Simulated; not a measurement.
# FeCr, PBE: a self-consistent calculation at fixed positions

Program: an electronic-structure code (development build), plane waves with its own PAW datasets. The cell is a known structure type with other elements put in, at an estimated volume. It was generated, and needn't be a real material.

## Input

Lengths are in Å, energies in eV and positions fractional. Keys for the starting density, mixing and convergence are left out.

```yaml
crystal:
  lattice:
    - [0.0, 2.128161, 2.128161]
    - [2.128161, 0.0, 2.128161]
    - [2.128161, 2.128161, 0.0]
  atoms:
    - { symbol: Fe, position: [0.0, 0.0, 0.0] }
    - { symbol: Cr, position: [0.5, 0.5, 0.5] }
kpoints:
  mp_grid: { grid: [7, 7, 7], shift: [0.0, 0.0, 0.0] }
magnetization:
  spin_polarized: false
scf:
  occupations: { method: fermi_dirac }
  lower_state_search: "off"
hamiltonian:
  pseudopotentials: { kind: paw }
  xc: pbe
basis:
  ecutwfc: 420
```

## Result

- Free energy: -7855.4260 eV per cell, -3927.7130 eV per atom (its zero depends on the PAW datasets)
- Energy extrapolated to zero smearing: -7855.3816 eV per cell
- Valence electrons: 30
- k-points at the start of the run: 20
- Spin: not polarised

Electrons near each atom are the smooth valence density's integral over a sphere (radii in Å: Fe 1.40, Cr 1.40). The spheres may overlap, only waves up to 11 Å⁻¹ are summed, and the values aren't ionic charges.

| Atom | Electrons |
|---|---|
| Fe 1 | 17.34 |
| Cr 2 | 14.98 |

Long-wave Fourier components of the smooth valence density, as its integral over the cell times exp(-iG·r), in electrons:

| h k l | d, Å | Re | Im |
|---|---|---|---|
| 0 1 0 | 2.457 | 1.99 | 0.00 |
| 1 0 0 | 2.457 | 1.99 | 0.00 |
| 1 1 1 | 2.457 | 1.99 | 0.00 |
| 0 0 1 | 2.457 | 1.99 | 0.00 |
| 0 1 1 | 2.128 | 16.0 | 0.00 |
| 1 0 1 | 2.128 | 16.0 | 0.00 |
| 1 1 0 | 2.128 | 16.0 | 0.00 |
| 1 -1 0 | 1.505 | 10.4 | 0.00 |
| 1 2 1 | 1.505 | 10.4 | 0.00 |
| 2 1 1 | 1.505 | 10.4 | 0.00 |
| 0 1 -1 | 1.505 | 10.4 | 0.00 |
| 1 0 -1 | 1.505 | 10.4 | 0.00 |
| 1 1 2 | 1.505 | 10.4 | 0.00 |
| 0 2 1 | 1.283 | 1.22 | 0.00 |

This state isn't known to be the ground state.
